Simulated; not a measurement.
# Ni2LaSi2, r2SCANh: a self-consistent calculation at fixed positions

Program: an electronic-structure code (development build), plane waves with its own PAW datasets. The cell matches entry 1537825 of the Crystallography Open Database, at 1.045 times its volume per atom.

## Input

Lengths are in Å, energies in eV and positions fractional. Keys for the starting density, mixing and convergence are left out.

```yaml
crystal:
  lattice:
    - [0.0, 4.163817, 0.0]
    - [4.163817, 0.0, 0.0]
    - [2.081909, 2.081909, -4.920875]
  atoms:
    - { symbol: Ni, position: [0.75, 0.25, 0.5], spin: 2.0 }
    - { symbol: Ni, position: [0.25, 0.75, 0.5], spin: -2.0 }
    - { symbol: La, position: [0.0, 0.0, 0.0] }
    - { symbol: Si, position: [0.375, 0.375, 0.25] }
    - { symbol: Si, position: [0.625, 0.625, 0.75] }
kpoints:
  mp_grid: { grid: [5, 5, 4], shift: [0, 0, 0] }
magnetization:
  spin_polarized: true
scf:
  occupations: { method: fermi_dirac, width: 0.0242 }
hamiltonian:
  pseudopotentials: { kind: paw }
  xc: r2scanh
basis:
  ecutwfc: 500
```

## Result

- Free energy: -19234.4894 eV per cell, -3846.8979 eV per atom (its zero depends on the PAW datasets)
- Energy extrapolated to zero smearing: -19234.4891 eV per cell
- Valence electrons: 55
- k-points at the start of the run: 33
- Spin: collinear
- Total spin moment of the cell: about 1.7 μB

Electrons near each atom are the smooth valence density's integral over a sphere (radii in Å: Ni 1.38, La 1.40, Si 1.40). The spheres may overlap, only waves up to 11 Å⁻¹ are summed, and the values aren't ionic charges. The spin moments are the program's own, from other spheres that don't overlap.

| Atom | Electrons | Spin moment, μB |
|---|---|---|
| Ni 1 | 17.78 | 0.79 |
| Ni 2 | 17.78 | 0.79 |
| La 3 | 8.21 | 0.04 |
| Si 4 | 3.60 | 0.04 |
| Si 5 | 3.60 | 0.04 |

Long-wave Fourier components of the smooth valence density, as its integral over the cell times exp(-iG·r), in electrons:

| h k l | d, Å | Re | Im |
|---|---|---|---|
| 0 0 1 | 4.921 | -24.9 | 0.00 |
| 0 1 1 | 3.835 | 3.04 | 0.00 |
| 1 0 1 | 3.835 | 3.04 | 0.00 |
| 0 1 0 | 3.835 | 3.04 | 0.00 |
| 1 0 0 | 3.835 | 3.04 | 0.00 |
| 1 1 1 | 2.944 | -21.3 | 0.00 |
| 1 -1 0 | 2.944 | -21.3 | 0.00 |
| 0 1 2 | 2.577 | 3.78 | 0.00 |
| 0 1 -1 | 2.577 | 3.78 | 0.00 |
| 1 0 2 | 2.577 | 3.78 | 0.00 |
| 1 0 -1 | 2.577 | 3.78 | 0.00 |
| 1 1 0 | 2.527 | 27.6 | 0.00 |
| 1 1 2 | 2.527 | 27.6 | 0.00 |
| 1 -1 1 | 2.527 | 27.6 | 0.00 |

This state isn't known to be the ground state.
